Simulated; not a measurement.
# Al2F6, Hartree-Fock: a self-consistent calculation at fixed positions

Program: an electronic-structure code (development build), plane waves with its own PAW datasets. The cell matches entry 1535571 of the Crystallography Open Database, at 1.050 times its volume per atom.

## Input

Lengths are in Å, energies in eV and positions fractional. Keys for the starting density, mixing and convergence are left out.

```yaml
crystal:
  lattice:
    - [2.502957, 4.335248, 0.0]
    - [-2.502957, 4.335248, 0.0]
    - [0.0, -2.890165, 4.217057]
  atoms:
    - { symbol: Al, position: [0.0, 0.0, 0.0] }
    - { symbol: F, position: [0.1752, 0.3241, 0.249] }
    - { symbol: F, position: [0.7497, 0.1752, 0.249] }
    - { symbol: F, position: [0.3241, 0.7497, 0.249] }
    - { symbol: F, position: [0.8248, 0.6759, 0.751] }
    - { symbol: F, position: [0.2503, 0.8248, 0.751] }
    - { symbol: F, position: [0.6759, 0.2503, 0.751] }
    - { symbol: Al, position: [0.5, 0.5, 0.5] }
kpoints:
  mp_grid: { grid: [3, 3, 3], shift: [0, 0, 0] }
magnetization:
  spin_polarized: false
scf:
  occupations: { method: fermi_dirac, width: 0.0514 }
hamiltonian:
  pseudopotentials: { kind: paw }
  xc: hf
basis:
  ecutwfc: 420
```

## Result

The hybrid ran on the mesh above. Its free energy and density were then corrected to a 5×5×4 mesh, by adding the change that a PBE run showed between the two meshes.

- Free energy: -5865.3654 eV per cell, -733.1707 eV per atom (its zero depends on the PAW datasets)
- Valence electrons: 48
- k-points at the start of the run: 6
- Spin: not polarised

Electrons near each atom are the smooth valence density's integral over a sphere (radii in Å: Al 1.40, F 0.96). The spheres may overlap, only waves up to 11 Å⁻¹ are summed, and the values aren't ionic charges.

| Atom | Electrons |
|---|---|
| Al 1 | 4.20 |
| F 2 | 6.92 |
| F 3 | 6.92 |
| F 4 | 6.92 |
| F 5 | 6.92 |
| F 6 | 6.92 |
| F 7 | 6.92 |
| Al 8 | 4.12 |

Long-wave Fourier components of the smooth valence density, as the integral over the cell of the density times exp(-iG·r), in electrons:

| h k l | d, Å | Re | Im |
|---|---|---|---|
| 0 0 1 | 4.217 | 0.24 | 0.00 |
| 1 1 -1 | 4.101 | 0.03 | 0.00 |
| 0 1 0 | 4.101 | 0.03 | 0.00 |
| 1 0 0 | 4.101 | 0.03 | 0.00 |
| 0 1 -1 | 3.576 | 10.6 | 0.00 |
| 1 0 -1 | 3.576 | 10.6 | 0.00 |
| 1 1 0 | 3.576 | 10.6 | 0.00 |
| 0 1 1 | 2.555 | -7.77 | 0.00 |
| 1 0 1 | 2.555 | -7.77 | 0.00 |
| 1 1 -2 | 2.555 | -7.77 | 0.00 |
| 1 2 -1 | 2.503 | -11.7 | 0.00 |
| 1 -1 0 | 2.503 | -11.7 | 0.00 |
| 2 1 -1 | 2.503 | -11.7 | 0.00 |
| 0 1 -2 | 2.185 | 0.07 | 0.00 |

This state isn't known to be the ground state.
